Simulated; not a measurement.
# Ga4Sb4Bi, a composed functional: a self-consistent calculation at fixed positions

Program: an electronic-structure code (development build), plane waves with its own PAW datasets. The cell is a crystal's, with a point defect. It was generated, and needn't be a real material.

## Input

Lengths are in Å, energies in eV and positions fractional. Keys for the starting density, mixing and convergence are left out.

```yaml
crystal:
  lattice:
    - [-3.125493, -0.040239, 3.004135]
    - [3.322673, -6.61187, 3.281794]
    - [3.181612, 6.390331, 2.979776]
  atoms:
    - { symbol: Ga, position: [0.026978, 0.999848, 0.018247] }
    - { symbol: Ga, position: [0.981149, 0.445397, 0.501357] }
    - { symbol: Ga, position: [0.470619, 0.005156, 0.488677] }
    - { symbol: Ga, position: [0.416502, 0.499014, 0.981174] }
    - { symbol: Sb, position: [0.973045, 0.106023, 0.403071] }
    - { symbol: Sb, position: [0.980069, 0.595435, 0.912702] }
    - { symbol: Sb, position: [0.510018, 0.13596, 0.842329] }
    - { symbol: Sb, position: [0.561408, 0.608067, 0.376246] }
    - { symbol: Bi, position: [0.485948, 0.933287, 0.129605] }
kpoints:
  mp_grid: { grid: [4, 3, 3], shift: [0.5, 0.0, 0.5] }
magnetization:
  spin_polarized: false
scf:
  occupations: { method: cold, width: 0.0439 }
  lower_state_search: "off"
hamiltonian:
  pseudopotentials: { kind: paw }
  xc: { exchange: r2scan, correlation: pbesol }
basis:
  ecutwfc: 500
```

## Result

- Free energy: -53634.9683 eV per cell, -5959.4409 eV per atom (its zero depends on the PAW datasets)
- Energy extrapolated to zero smearing: -53634.9677 eV per cell
- Valence electrons: 127
- k-points at the start of the run: 18
- Spin: not polarised

Electrons near each atom are the smooth valence density's integral over a sphere (radii in Å: Ga 1.40, Sb 1.40, Bi 1.40). The spheres may overlap, only waves up to 11 Å⁻¹ are summed, and the values aren't ionic charges.

| Atom | Electrons |
|---|---|
| Ga 1 | 12.31 |
| Ga 2 | 11.87 |
| Ga 3 | 12.33 |
| Ga 4 | 12.32 |
| Sb 5 | 13.39 |
| Sb 6 | 13.34 |
| Sb 7 | 13.11 |
| Sb 8 | 13.04 |
| Bi 9 | 13.18 |

Long-wave Fourier components of the smooth valence density, as its integral over the cell times exp(-iG·r), in electrons:

| h k l | d, Å | Re | Im |
|---|---|---|---|
| 0 1 0 | 7.582 | 10.6 | -1.50 |
| 0 0 1 | 7.240 | 7.10 | -9.13 |
| 0 1 -1 | 6.494 | -7.65 | 18.7 |
| 0 1 1 | 4.507 | 9.46 | 0.25 |
| 1 0 0 | 4.331 | -8.68 | -0.49 |
| 0 2 -1 | 3.980 | -0.48 | 9.00 |
| 0 1 -2 | 3.830 | -9.56 | 13.6 |
| 1 -1 0 | 3.797 | -8.34 | 2.95 |
| 0 2 0 | 3.791 | 51.9 | -27.5 |
| 1 0 -1 | 3.789 | -6.08 | -12.7 |
| 1 1 0 | 3.726 | -10.1 | -8.26 |
| 1 0 1 | 3.649 | -1.64 | -6.06 |
| 1 1 -1 | 3.636 | 31.8 | 37.0 |
| 0 0 2 | 3.620 | 42.8 | 30.1 |

This state isn't known to be the ground state.
